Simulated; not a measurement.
# Nd2Cl2F8, PBE +U: a self-consistent calculation at fixed positions

Program: an electronic-structure code (development build), plane waves with its own PAW datasets. The cell is a known structure type with other elements put in, at an estimated volume. It was generated, and needn't be a real material.

## Input

Lengths are in Å, energies in eV and positions fractional. Keys for the starting density, mixing and convergence are left out.

```yaml
crystal:
  lattice:
    - [3.85644139, 7.71288279, 3.85644139]
    - [3.85644139, 0.0, 3.85644139]
    - [-3.85644139, 0.0, 3.85644139]
  atoms:
    - { symbol: Nd, position: [0.0, 0.5, 0.5], spin: 3.0 }
    - { symbol: Nd, position: [0.5, 0.5, 0.0], spin: -3.0 }
    - { symbol: Cl, position: [0.0, 0.0, 0.0], spin: 0.0 }
    - { symbol: Cl, position: [0.5, 0.0, 0.5], spin: 0.0 }
    - { symbol: F, position: [0.127, 0.127, 0.0], spin: 0.0 }
    - { symbol: F, position: [0.627, 0.127, 0.5], spin: 0.0 }
    - { symbol: F, position: [0.373, 0.127, 0.246], spin: 0.0 }
    - { symbol: F, position: [0.873, 0.127, 0.746], spin: 0.0 }
    - { symbol: F, position: [0.373, 0.127, 0.754], spin: 0.0 }
    - { symbol: F, position: [0.873, 0.127, 0.254], spin: 0.0 }
    - { symbol: F, position: [0.127, 0.619, 0.0], spin: 0.0 }
    - { symbol: F, position: [0.627, 0.619, 0.5], spin: 0.0 }
kpoints:
  mp_grid: { grid: [3, 4, 4], shift: [0.5, 0.5, 0.0] }
magnetization:
  spin_polarized: true
scf:
  occupations: { method: gaussian, width: 0.0764 }
hamiltonian:
  pseudopotentials: { kind: paw }
  xc: pbe
  hubbard:
    projectors: all-electron-ortho-atomic
    sites: [{ species: Nd, l: f, u: 5.01, j: 0.84 }]
basis:
  ecutwfc: 420
```

## Result

- Free energy: -23268.9684 eV per cell, -1939.0807 eV per atom (its zero depends on the PAW datasets)
- Energy extrapolated to zero smearing: -23268.9656 eV per cell
- Valence electrons: 98
- k-points at the start of the run: 24 (the crystal's symmetry wasn't imposed)
- Spin: collinear
- Total spin moment of the cell: about 0.0 μB

Electrons near each atom are the smooth valence density's integral over a sphere (radii in Å: Nd 1.40, Cl 1.28, F 0.96). The spheres may overlap, only waves up to 11 Å⁻¹ are summed, and the values aren't ionic charges. The spin moments are the program's own, from other spheres that don't overlap.

| Atom | Electrons | Spin moment, μB |
|---|---|---|
| Nd 1 | 11.50 | 3.95 |
| Nd 2 | 11.50 | -3.95 |
| Cl 3 | 7.71 | 0.72 |
| Cl 4 | 7.71 | -0.72 |
| F 5 | 6.77 | 0.25 |
| F 6 | 6.77 | -0.25 |
| F 7 | 6.77 | -0.24 |
| F 8 | 6.77 | 0.24 |
| F 9 | 6.77 | -0.24 |
| F 10 | 6.77 | 0.24 |
| F 11 | 6.77 | 0.24 |
| F 12 | 6.77 | -0.24 |

Long-wave Fourier components of the smooth valence density, as its integral over the cell times exp(-iG·r), in electrons:

| h k l | d, Å | Re | Im |
|---|---|---|---|
| 0 1 0 | 4.453 | 8.06 | -18.8 |
| 1 0 1 | 4.453 | 8.06 | -18.8 |
| 1 0 -1 | 4.453 | 8.06 | -18.8 |
| 2 1 0 | 4.453 | 8.07 | 18.8 |
| 2 0 0 | 3.856 | 24.6 | 0.00 |
| 1 1 1 | 3.856 | 24.6 | 0.00 |
| 1 1 -1 | 3.856 | 24.6 | 0.00 |
| 3 1 1 | 2.727 | 17.9 | 0.00 |
| 1 -1 1 | 2.727 | 17.9 | 0.00 |
| 1 -1 -1 | 2.727 | 17.9 | 0.00 |
| 3 1 -1 | 2.727 | 17.9 | 0.00 |
| 0 0 2 | 2.727 | 17.9 | 0.00 |
| 2 2 0 | 2.727 | 17.9 | 0.00 |
| 2 -1 0 | 2.325 | -18.5 | 12.8 |

This state isn't known to be the ground state. An open f shell has many self-consistent states, and a run often ends in a higher one.
